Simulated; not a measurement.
# Cl4Be2, r2SCAN: a self-consistent calculation at fixed positions

Program: an electronic-structure code (development build), plane waves with its own PAW datasets. The cell is a slab in vacuum. It was generated, and needn't be a real material.

## Input

Lengths are in Å, energies in eV and positions fractional. Keys for the starting density, mixing and convergence are left out.

```yaml
crystal:
  lattice:
    - [5.204633, 0.0, 0.0]
    - [-0.214666, 5.331181, 0.0]
    - [0.0, 0.0, 16.15984]
  atoms:
    - { symbol: Cl, position: [0.754851, 0.491167, 0.212234] }
    - { symbol: Cl, position: [0.72993, 0.035957, 0.086811] }
    - { symbol: Cl, position: [0.214629, 0.453975, 0.089542] }
    - { symbol: Cl, position: [0.236346, 0.073031, 0.220566] }
    - { symbol: Be, position: [0.978258, 0.259648, 0.150569] }
    - { symbol: Be, position: [0.481434, 0.237606, 0.151758] }
kpoints:
  mp_grid: { grid: [4, 4, 1], shift: [0.5, 0.5, 0.0] }
magnetization:
  spin_polarized: false
scf:
  occupations: { method: fermi_dirac }
  lower_state_search: "off"
hamiltonian:
  pseudopotentials: { kind: paw }
  xc: r2scan
basis:
  ecutwfc: 500
```

## Result

- Free energy: -4530.1173 eV per cell, -755.0196 eV per atom (its zero depends on the PAW datasets)
- Energy extrapolated to zero smearing: -4530.1173 eV per cell
- Valence electrons: 32
- k-points at the start of the run: 8
- Spin: not polarised

Electrons near each atom are the smooth valence density's integral over a sphere (radii in Å: Cl 1.28, Be 1.31). The spheres may overlap, only waves up to 11 Å⁻¹ are summed, and the values aren't ionic charges.

| Atom | Electrons |
|---|---|
| Cl 1 | 6.31 |
| Cl 2 | 6.34 |
| Cl 3 | 6.39 |
| Cl 4 | 6.38 |
| Be 5 | 2.97 |
| Be 6 | 2.62 |

Long-wave Fourier components of the smooth valence density, as its integral over the cell times exp(-iG·r), in electrons:

| h k l | d, Å | Re | Im |
|---|---|---|---|
| 0 0 1 | 16.160 | 16.7 | -23.6 |
| 0 0 2 | 8.080 | -6.95 | -19.6 |
| 0 0 3 | 5.387 | -10.1 | -2.87 |
| 0 1 0 | 5.331 | -0.55 | -8.14 |
| 1 0 0 | 5.200 | 1.20 | 0.12 |
| 0 1 1 | 5.063 | -6.34 | -3.69 |
| 0 1 -1 | 5.063 | 5.79 | -4.84 |
| 1 0 1 | 4.950 | 0.53 | -0.51 |
| 1 0 -1 | 4.950 | 0.64 | 1.32 |
| 0 1 2 | 4.450 | -4.68 | 2.52 |
| 0 1 -2 | 4.450 | 5.66 | 1.16 |
| 1 0 2 | 4.373 | 0.16 | -0.32 |
| 1 0 -2 | 4.373 | -0.82 | 1.09 |
| 0 0 4 | 4.040 | -0.94 | 0.66 |

This state isn't known to be the ground state.
